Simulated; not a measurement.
# NbO4H4, PBE: a self-consistent calculation at fixed positions

Program: an electronic-structure code (development build), plane waves with its own PAW datasets. The system is an isolated atom, molecule or cluster in a periodic box.

## Input

Lengths are in Å, energies in eV and positions fractional. Keys for the starting density, mixing and convergence are left out.

```yaml
crystal:
  lattice:
    - [15.44752, 0.0, 0.0]
    - [0.0, 14.567467, 0.0]
    - [0.0, 0.0, 14.820192]
  atoms:
    - { symbol: Nb, position: [0.475702381, 0.505875071, 0.50370199], spin: 1 }
    - { symbol: O, position: [0.450088625, 0.510385129, 0.636952777] }
    - { symbol: O, position: [0.460992813, 0.369345565, 0.452714568] }
    - { symbol: O, position: [0.60397513, 0.542398926, 0.483708657] }
    - { symbol: H, position: [0.633692013, 0.60463998, 0.495420791] }
    - { symbol: H, position: [0.651696224, 0.498005676, 0.460220502] }
    - { symbol: O, position: [0.395815985, 0.596121709, 0.428760112] }
    - { symbol: H, position: [0.348303776, 0.630654435, 0.450103409] }
    - { symbol: H, position: [0.389648866, 0.605523961, 0.363047223] }
kpoints:
  mp_grid: { grid: [1, 1, 1], shift: [0.0, 0.0, 0.0] }
magnetization:
  spin_polarized: true
scf:
  occupations: { method: fermi_dirac, width: 0.0309 }
hamiltonian:
  pseudopotentials: { kind: paw }
  xc: pbe
basis:
  ecutwfc: 420
```

## Result

- Free energy: -6880.9384 eV per cell, -764.5487 eV per atom (its zero depends on the PAW datasets)
- Energy extrapolated to zero smearing: -6880.9329 eV per cell
- Valence electrons: 41
- k-points at the start of the run: 1
- Spin: collinear
- Total spin moment of the cell: about 1.0 μB

Electrons near each atom are the smooth valence density's integral over a sphere (radii in Å: Nb 1.40, O 0.95, H 0.66). The spheres may overlap, only waves up to 11 Å⁻¹ are summed, and the values aren't ionic charges. The spin moments are the program's own, from other spheres that don't overlap.

| Atom | Electrons | Spin moment, μB |
|---|---|---|
| Nb 1 | 11.36 | 0.39 |
| O 2 | 5.44 | -0.03 |
| O 3 | 5.38 | -0.03 |
| O 4 | 5.92 | 0.00 |
| H 5 | 0.89 | 0.01 |
| H 6 | 0.85 | 0.00 |
| O 7 | 6.04 | 0.01 |
| H 8 | 1.10 | 0.00 |
| H 9 | 0.99 | 0.01 |

Long-wave Fourier components of the smooth valence density, as its integral over the cell times exp(-iG·r), in electrons:

| h k l | d, Å | Re | Im |
|---|---|---|---|
| 1 0 0 | 15.447 | -36.0 | -5.30 |
| 0 0 1 | 14.820 | -36.7 | -1.01 |
| 0 1 0 | 14.568 | -36.2 | 2.67 |
| 1 0 1 | 10.694 | 31.7 | 4.16 |
| 1 0 -1 | 10.694 | 32.7 | 3.71 |
| 1 1 0 | 10.598 | 32.4 | 2.75 |
| 1 -1 0 | 10.598 | 31.4 | 5.26 |
| 0 1 1 | 10.389 | 32.8 | -2.43 |
| 0 1 -1 | 10.389 | 31.8 | -1.91 |
| 1 1 1 | 8.621 | -28.7 | -1.75 |
| 1 1 -1 | 8.621 | -28.6 | -2.07 |
| 1 -1 1 | 8.621 | -28.2 | -2.17 |
| 1 -1 -1 | 8.621 | -28.2 | -5.24 |
| 2 0 0 | 7.724 | 23.8 | 9.83 |

This state isn't known to be the ground state.
